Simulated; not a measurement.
# In4Nb4O16, a composed functional +U: a self-consistent calculation at fixed positions

Program: an electronic-structure code (development build), plane waves with its own PAW datasets. The cell is a slab in vacuum. It was generated, and needn't be a real material.

## Input

Lengths are in Å, energies in eV and positions fractional. Keys for the starting density, mixing and convergence are left out.

```yaml
crystal:
  lattice:
    - [7.688948, 0.0, 0.0]
    - [-0.067616, 5.267589, 0.0]
    - [0.0, 0.0, 23.76659706]
  atoms:
    - { symbol: In, position: [0.802506, 0.209657, 0.39252661] }
    - { symbol: In, position: [0.253131, 0.250689, 0.54831338] }
    - { symbol: In, position: [0.591473, 0.680133, 0.45469629] }
    - { symbol: In, position: [0.997573, 0.726725, 0.61114445] }
    - { symbol: Nb, position: [0.294021, 0.246843, 0.39414181], spin: 1.0 }
    - { symbol: Nb, position: [0.706072, 0.242979, 0.54897317], spin: 1.0 }
    - { symbol: Nb, position: [0.123098, 0.778925, 0.45461422], spin: -1.0 }
    - { symbol: Nb, position: [0.494832, 0.712808, 0.61609524], spin: -1.0 }
    - { symbol: O, position: [0.673296, 0.922657, 0.35764481] }
    - { symbol: O, position: [0.093573, 0.894368, 0.52824569] }
    - { symbol: O, position: [0.906059, 0.640044, 0.45419747] }
    - { symbol: O, position: [0.265707, 0.592219, 0.60660404] }
    - { symbol: O, position: [0.773123, 0.13443, 0.4798335] }
    - { symbol: O, position: [0.178774, 0.090302, 0.62674424] }
    - { symbol: O, position: [0.52196, 0.407199, 0.40952964] }
    - { symbol: O, position: [0.957917, 0.364546, 0.56459528] }
    - { symbol: O, position: [0.251163, 0.432415, 0.48046141] }
    - { symbol: O, position: [0.660499, 0.363659, 0.64235519] }
    - { symbol: O, position: [0.050852, 0.065338, 0.39926551] }
    - { symbol: O, position: [0.481894, 0.078655, 0.57560924] }
    - { symbol: O, position: [0.166287, 0.538322, 0.37337369] }
    - { symbol: O, position: [0.620688, 0.576677, 0.52212275] }
    - { symbol: O, position: [0.371875, 0.943458, 0.44595174] }
    - { symbol: O, position: [0.75122, 0.924872, 0.58995082] }
kpoints:
  mp_grid: { grid: [3, 4, 1], shift: [0.5, 0.5, 0.0] }
magnetization:
  spin_polarized: true
scf:
  occupations: { method: fermi_dirac }
hamiltonian:
  pseudopotentials: { kind: paw }
  xc: { exchange: r2scan, correlation: pbesol }
  hubbard:
    sites: [{ species: Nb, l: d, u_eff: 0.85 }]
    projectors: all-electron-ortho-atomic
efield:
  axis: 3
  dipole_correction: true
basis:
  ecutwfc: 500
```

## Result

- Free energy: -49878.8108 eV per cell, -2078.2838 eV per atom (its zero depends on the PAW datasets)
- Energy extrapolated to zero smearing: -49878.8030 eV per cell
- Valence electrons: 200
- k-points at the start of the run: 6
- Spin: collinear
- Total spin moment of the cell: about 0.0 μB

Electrons near each atom are the smooth valence density's integral over a sphere (radii in Å: In 1.40, Nb 1.40, O 0.95). The spheres may overlap, only waves up to 11 Å⁻¹ are summed, and the values aren't ionic charges. The spin moments are the program's own, from other spheres that don't overlap.

| Atom | Electrons | Spin moment, μB |
|---|---|---|
| In 1 | 11.50 | 0.00 |
| In 2 | 11.80 | 0.00 |
| In 3 | 12.35 | 0.00 |
| In 4 | 11.19 | -0.01 |
| Nb 5 | 11.41 | 0.00 |
| Nb 6 | 11.91 | -0.01 |
| Nb 7 | 11.91 | 0.00 |
| Nb 8 | 11.08 | -0.37 |
| O 9 | 5.54 | 0.00 |
| O 10 | 5.77 | 0.00 |
| O 11 | 5.74 | 0.00 |
| O 12 | 5.77 | 0.05 |
| O 13 | 5.81 | 0.00 |
| O 14 | 5.43 | 0.74 |
| O 15 | 5.83 | 0.00 |
| O 16 | 5.66 | 0.08 |
| O 17 | 5.80 | 0.00 |
| O 18 | 5.49 | 0.10 |
| O 19 | 5.78 | 0.00 |
| O 20 | 5.78 | 0.02 |
| O 21 | 5.68 | 0.00 |
| O 22 | 5.97 | -0.03 |
| O 23 | 5.75 | 0.00 |
| O 24 | 5.73 | 0.01 |

Long-wave Fourier components of the smooth valence density, as its integral over the cell times exp(-iG·r), in electrons:

| h k l | d, Å | Re | Im |
|---|---|---|---|
| 0 0 1 | 23.767 | -170 | 3.34 |
| 0 0 2 | 11.883 | 95.2 | -4.32 |
| 0 0 3 | 7.922 | -13.1 | 2.18 |
| 1 0 0 | 7.688 | -3.08 | -2.56 |
| 1 0 1 | 7.315 | 1.63 | 0.28 |
| 1 0 -1 | 7.315 | 2.56 | 5.13 |
| 1 0 2 | 6.455 | 1.46 | 0.69 |
| 1 0 -2 | 6.455 | -1.64 | -5.42 |
| 0 0 4 | 5.942 | -41.3 | 1.82 |
| 1 0 3 | 5.517 | -4.28 | -1.10 |
| 1 0 -3 | 5.517 | 2.17 | 1.71 |
| 0 1 0 | 5.268 | -0.83 | -5.22 |
| 0 1 1 | 5.143 | -6.76 | 0.94 |
| 0 1 -1 | 5.143 | 9.08 | 7.56 |

This state isn't known to be the ground state.
